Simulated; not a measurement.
# Ir3B2, r2SCAN: a self-consistent calculation at fixed positions

Program: an electronic-structure code (development build), plane waves with its own PAW datasets. The cell is a crystal's, with a point defect. It was generated, and needn't be a real material.

## Input

Lengths are in Å, energies in eV and positions fractional. Keys for the starting density, mixing and convergence are left out.

```yaml
crystal:
  lattice:
    - [2.555461, 4.528823, 0.058187]
    - [-2.930273, 4.745221, -0.070106]
    - [0.07601, -0.004077, 3.315614]
  atoms:
    - { symbol: Ir, position: [0.440395, 0.578343, 0.498167] }
    - { symbol: Ir, position: [0.431395, 0.991563, 0.558398] }
    - { symbol: Ir, position: [0.919681, 0.485766, 0.503121] }
    - { symbol: B, position: [0.364738, 0.342627, 0.948765] }
    - { symbol: B, position: [0.666643, 0.627851, 0.956088] }
kpoints:
  mp_grid: { grid: [4, 4, 5], shift: [0.0, 0.0, 0.0] }
magnetization:
  spin_polarized: false
scf:
  occupations: { method: gaussian, width: 0.0152 }
  lower_state_search: "off"
hamiltonian:
  pseudopotentials: { kind: paw }
  xc: r2scan
basis:
  ecutwfc: 500
```

## Result

- Free energy: -36154.3453 eV per cell, -7230.8691 eV per atom (its zero depends on the PAW datasets)
- Energy extrapolated to zero smearing: -36154.3450 eV per cell
- Valence electrons: 57
- k-points at the start of the run: 42
- Spin: not polarised

Electrons near each atom are the smooth valence density's integral over a sphere (radii in Å: Ir 1.40, B 1.15). The spheres may overlap, only waves up to 11 Å⁻¹ are summed, and the values aren't ionic charges.

| Atom | Electrons |
|---|---|
| Ir 1 | 16.66 |
| Ir 2 | 16.10 |
| Ir 3 | 16.45 |
| B 4 | 2.62 |
| B 5 | 3.56 |

Long-wave Fourier components of the smooth valence density, as its integral over the cell times exp(-iG·r), in electrons:

| h k l | d, Å | Re | Im |
|---|---|---|---|
| 0 1 0 | 4.881 | -14.6 | 5.75 |
| 1 1 0 | 4.626 | -10.7 | -15.3 |
| 1 0 0 | 4.551 | -15.1 | -3.55 |
| 0 0 1 | 3.313 | -28.9 | 5.06 |
| 0 1 -1 | 2.795 | 7.38 | -6.80 |
| 1 2 0 | 2.783 | -6.25 | 6.54 |
| 1 -1 0 | 2.734 | -8.50 | -0.70 |
| 1 0 1 | 2.729 | 8.14 | -0.58 |
| 1 1 1 | 2.694 | 6.87 | 6.55 |
| 1 1 -1 | 2.693 | 3.68 | 13.1 |
| 0 1 1 | 2.690 | 7.04 | -1.25 |
| 1 0 -1 | 2.631 | 5.49 | 5.36 |
| 2 1 0 | 2.599 | -5.09 | -3.14 |
| 0 2 0 | 2.440 | 19.6 | -4.50 |

This state isn't known to be the ground state.
